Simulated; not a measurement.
# Ba2Ti2O6, r2SCAN: a self-consistent calculation at fixed positions

Program: an electronic-structure code (development build), plane waves with its own PAW datasets. The cell matches entry 1513252 of the Crystallography Open Database, at 1.035 times its volume per atom.

## Input

Lengths are in Å, energies in eV and positions fractional. Keys for the starting density, mixing and convergence are left out.

```yaml
crystal:
  lattice:
    - [4.03677343, 0.0, 0.0]
    - [0.0, 8.07354686, 0.0]
    - [0.0, 0.0, 4.08806134]
  atoms:
    - { symbol: Ba, position: [0.0, 0.0, 0.0] }
    - { symbol: Ba, position: [0.0, 0.5, 0.0] }
    - { symbol: Ti, position: [0.5, 0.25, 0.476] }
    - { symbol: Ti, position: [0.5, 0.75, 0.476] }
    - { symbol: O, position: [0.5, 0.25, 0.043] }
    - { symbol: O, position: [0.5, 0.75, 0.043] }
    - { symbol: O, position: [0.0, 0.25, 0.533] }
    - { symbol: O, position: [0.0, 0.75, 0.533] }
    - { symbol: O, position: [0.5, 0.0, 0.533] }
    - { symbol: O, position: [0.5, 0.5, 0.533] }
kpoints:
  mp_grid: { grid: [5, 3, 5], shift: [0.5, 0.5, 0.0] }
magnetization:
  spin_polarized: false
scf:
  occupations: { method: gaussian, width: 0.2499 }
hamiltonian:
  pseudopotentials: { kind: paw }
  xc: r2scan
basis:
  ecutwfc: 500
```

## Result

- Free energy: -20367.5233 eV per cell, -2036.7523 eV per atom (its zero depends on the PAW datasets)
- Energy extrapolated to zero smearing: -20367.5233 eV per cell
- Valence electrons: 80
- k-points at the start of the run: 18
- Spin: not polarised

Electrons near each atom are the smooth valence density's integral over a sphere (radii in Å: Ba 1.40, Ti 1.40, O 0.95). The spheres may overlap, only waves up to 11 Å⁻¹ are summed, and the values aren't ionic charges.

| Atom | Electrons |
|---|---|
| Ba 1 | 7.41 |
| Ba 2 | 7.41 |
| Ti 3 | 11.76 |
| Ti 4 | 11.76 |
| O 5 | 5.76 |
| O 6 | 5.76 |
| O 7 | 5.72 |
| O 8 | 5.72 |
| O 9 | 5.72 |
| O 10 | 5.72 |

Long-wave Fourier components of the smooth valence density, as its integral over the cell times exp(-iG·r), in electrons:

| h k l | d, Å | Re | Im |
|---|---|---|---|
| 0 0 1 | 4.088 | -16.9 | -1.14 |
| 0 2 0 | 4.037 | -17.0 | 0.00 |
| 1 0 0 | 4.037 | -17.0 | 0.00 |
| 0 2 1 | 2.872 | 11.4 | 4.51 |
| 0 2 -1 | 2.872 | 11.4 | -4.51 |
| 1 0 1 | 2.872 | 11.4 | 4.51 |
| 1 0 -1 | 2.872 | 11.4 | -4.51 |
| 1 2 0 | 2.854 | 11.1 | 0.00 |
| 1 -2 0 | 2.854 | 11.1 | 0.00 |
| 1 2 1 | 2.340 | 14.0 | -6.83 |
| 1 2 -1 | 2.340 | 14.0 | 6.83 |
| 1 -2 1 | 2.340 | 14.0 | -6.83 |
| 1 -2 -1 | 2.340 | 14.0 | 6.83 |
| 0 0 2 | 2.044 | 28.2 | -5.49 |

This state isn't known to be the ground state.
